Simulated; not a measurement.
# Ba2MoMgO6, r2SCAN with spin-orbit coupling: a self-consistent calculation at fixed positions

Program: an electronic-structure code (development build), plane waves with its own PAW datasets. The cell is a known structure type with other elements put in, at an estimated volume. It was generated, and needn't be a real material.

## Input

Lengths are in Å, energies in eV and positions fractional. Keys for the starting density, mixing and convergence are left out.

```yaml
crystal:
  lattice:
    - [-0.001486, 5.668761, 0.0]
    - [5.667408, 0.0, 0.0]
    - [2.833663, 2.832829, -4.031998]
  atoms:
    - { symbol: Ba, position: [0.25154, 0.7515, 0.4998] }
    - { symbol: Ba, position: [0.74846, 0.2485, 0.5002] }
    - { symbol: Mo, position: [0.0, 0.0, 0.0] }
    - { symbol: Mg, position: [0.5, 0.5, 0.0] }
    - { symbol: O, position: [0.23148, 0.2408, 0.50606] }
    - { symbol: O, position: [0.76852, 0.7592, 0.49394] }
    - { symbol: O, position: [0.2188, 0.25862, 0.01536] }
    - { symbol: O, position: [0.7812, 0.74138, 0.98464] }
    - { symbol: O, position: [0.26686, 0.77728, 0.0164] }
    - { symbol: O, position: [0.73314, 0.22272, 0.9836] }
kpoints:
  mp_grid: { grid: [4, 4, 5], shift: [0.0, 0.0, 0.5] }
magnetization:
  noncollinear: true
  spin_orbit: true
scf:
  occupations: { method: fermi_dirac }
hamiltonian:
  pseudopotentials: { kind: paw_fr }
  xc: r2scan
basis:
  ecutwfc: 500
```

## Result

- Free energy: -22214.1578 eV per cell, -2221.4158 eV per atom (its zero depends on the PAW datasets)
- Energy extrapolated to zero smearing: -22214.1578 eV per cell
- Valence electrons: 80
- k-points at the start of the run: 42
- Spin: spinor wavefunctions, with every site's spin moment under 0.01 μB

Electrons near each atom are the smooth valence density's integral over a sphere (radii in Å: Ba 1.40, Mo 1.40, Mg 1.40, O 0.95). The spheres may overlap, only waves up to 11 Å⁻¹ are summed, and the values aren't ionic charges.

| Atom | Electrons |
|---|---|
| Ba 1 | 7.43 |
| Ba 2 | 7.43 |
| Mo 3 | 13.17 |
| Mg 4 | 9.84 |
| O 5 | 5.73 |
| O 6 | 5.73 |
| O 7 | 5.74 |
| O 8 | 5.74 |
| O 9 | 5.74 |
| O 10 | 5.74 |

Long-wave Fourier components of the smooth valence density, as the integral over the cell of the density times exp(-iG·r), in electrons:

| h k l | d, Å | Re | Im |
|---|---|---|---|
| 1 0 0 | 4.638 | 4.09 | 0.00 |
| 0 1 1 | 4.637 | 2.98 | 0.00 |
| 1 0 1 | 4.637 | 0.05 | 0.00 |
| 0 1 0 | 4.636 | 3.99 | 0.00 |
| 0 0 1 | 4.032 | 17.2 | 0.00 |
| 1 -1 0 | 4.008 | 16.9 | 0.00 |
| 1 1 1 | 4.007 | 16.4 | 0.00 |
| 1 -1 -1 | 2.843 | 11.0 | 0.00 |
| 1 1 0 | 2.842 | 11.3 | 0.00 |
| 1 -1 1 | 2.842 | 11.3 | 0.00 |
| 1 1 2 | 2.842 | 10.4 | 0.00 |
| 2 0 1 | 2.834 | 12.0 | 0.00 |
| 0 2 1 | 2.834 | 12.4 | 0.00 |
| 1 0 -1 | 2.429 | 0.41 | 0.00 |

This state isn't known to be the ground state.
